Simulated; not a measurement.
# H2YNiO8, a composed functional: a self-consistent calculation at fixed positions

Program: an electronic-structure code (development build), plane waves with its own PAW datasets. The cell is a known structure type with other elements put in, at an estimated volume, with no exact symmetry. It was generated, and needn't be a real material.

## Input

Lengths are in Å, energies in eV and positions fractional. Keys for the starting density, mixing and convergence are left out.

```yaml
crystal:
  lattice:
    - [5.66263087, 0.0, 0.0]
    - [-2.1365922, 5.34997997, 0.0]
    - [-0.23738444, -2.05245773, 4.32276465]
  atoms:
    - { symbol: H, position: [0.0378, 0.6125, 0.3775] }
    - { symbol: H, position: [0.3828, 0.5789, 0.8749] }
    - { symbol: "Y", position: [0.7507, 0.1037, 0.7059] }
    - { symbol: Ni, position: [0.2038, 0.0928, 0.1258] }
    - { symbol: O, position: [0.9192, 0.8457, 0.5909] }
    - { symbol: O, position: [0.792, 0.3602, 0.0704] }
    - { symbol: O, position: [0.3832, 0.7773, 0.6526] }
    - { symbol: O, position: [0.2654, 0.4094, 0.0999] }
    - { symbol: O, position: [0.0349, 0.3938, 0.5848] }
    - { symbol: O, position: [0.2332, 0.82, 0.1969] }
    - { symbol: O, position: [0.4926, 0.3578, 0.6294] }
    - { symbol: O, position: [0.6829, 0.844, 0.087] }
kpoints:
  mp_grid: { grid: [4, 4, 4], shift: [0.5, 0.0, 0.5] }
magnetization:
  spin_polarized: false
scf:
  occupations: { method: fermi_dirac, width: 0.1397 }
  lower_state_search: "off"
hamiltonian:
  pseudopotentials: { kind: paw }
  xc: { exchange: { pbe: 0.23, b88: 0.77 }, correlation: pbe }
basis:
  ecutwfc: 420
```

## Result

- Free energy: -14257.4553 eV per cell, -1188.1213 eV per atom (its zero depends on the PAW datasets)
- Energy extrapolated to zero smearing: -14256.9114 eV per cell
- Valence electrons: 79
- k-points at the start of the run: 32
- Spin: not polarised

Electrons near each atom are the smooth valence density's integral over a sphere (radii in Å: H 0.66, Y 1.40, Ni 1.38, O 0.95). The spheres may overlap, only waves up to 11 Å⁻¹ are summed, and the values aren't ionic charges.

| Atom | Electrons |
|---|---|
| H 1 | 0.35 |
| H 2 | 0.36 |
| Y 3 | 10.07 |
| Ni 4 | 17.79 |
| O 5 | 5.42 |
| O 6 | 5.61 |
| O 7 | 5.30 |
| O 8 | 5.37 |
| O 9 | 5.33 |
| O 10 | 5.35 |
| O 11 | 5.24 |
| O 12 | 5.23 |

Long-wave Fourier components of the smooth valence density, as its integral over the cell times exp(-iG·r), in electrons:

| h k l | d, Å | Re | Im |
|---|---|---|---|
| 1 0 0 | 5.128 | 4.64 | -10.6 |
| 0 1 0 | 4.833 | 11.9 | -8.18 |
| 1 -1 0 | 4.622 | 4.45 | 1.08 |
| 0 0 1 | 4.323 | 8.34 | -3.15 |
| 0 1 -1 | 4.254 | 6.99 | -1.28 |
| 1 0 -1 | 3.738 | 16.2 | -3.19 |
| 1 -1 1 | 3.552 | -3.98 | -12.4 |
| 1 1 -1 | 3.052 | 9.53 | -19.6 |
| 1 0 1 | 2.994 | -15.5 | -11.9 |
| 1 1 0 | 2.950 | 1.24 | -6.36 |
| 1 -1 -1 | 2.870 | 16.3 | 3.51 |
| 2 -1 0 | 2.808 | -8.73 | -11.4 |
| 1 -2 1 | 2.746 | 7.95 | -11.0 |
| 0 1 1 | 2.698 | 4.67 | -10.8 |

This state isn't known to be the ground state.
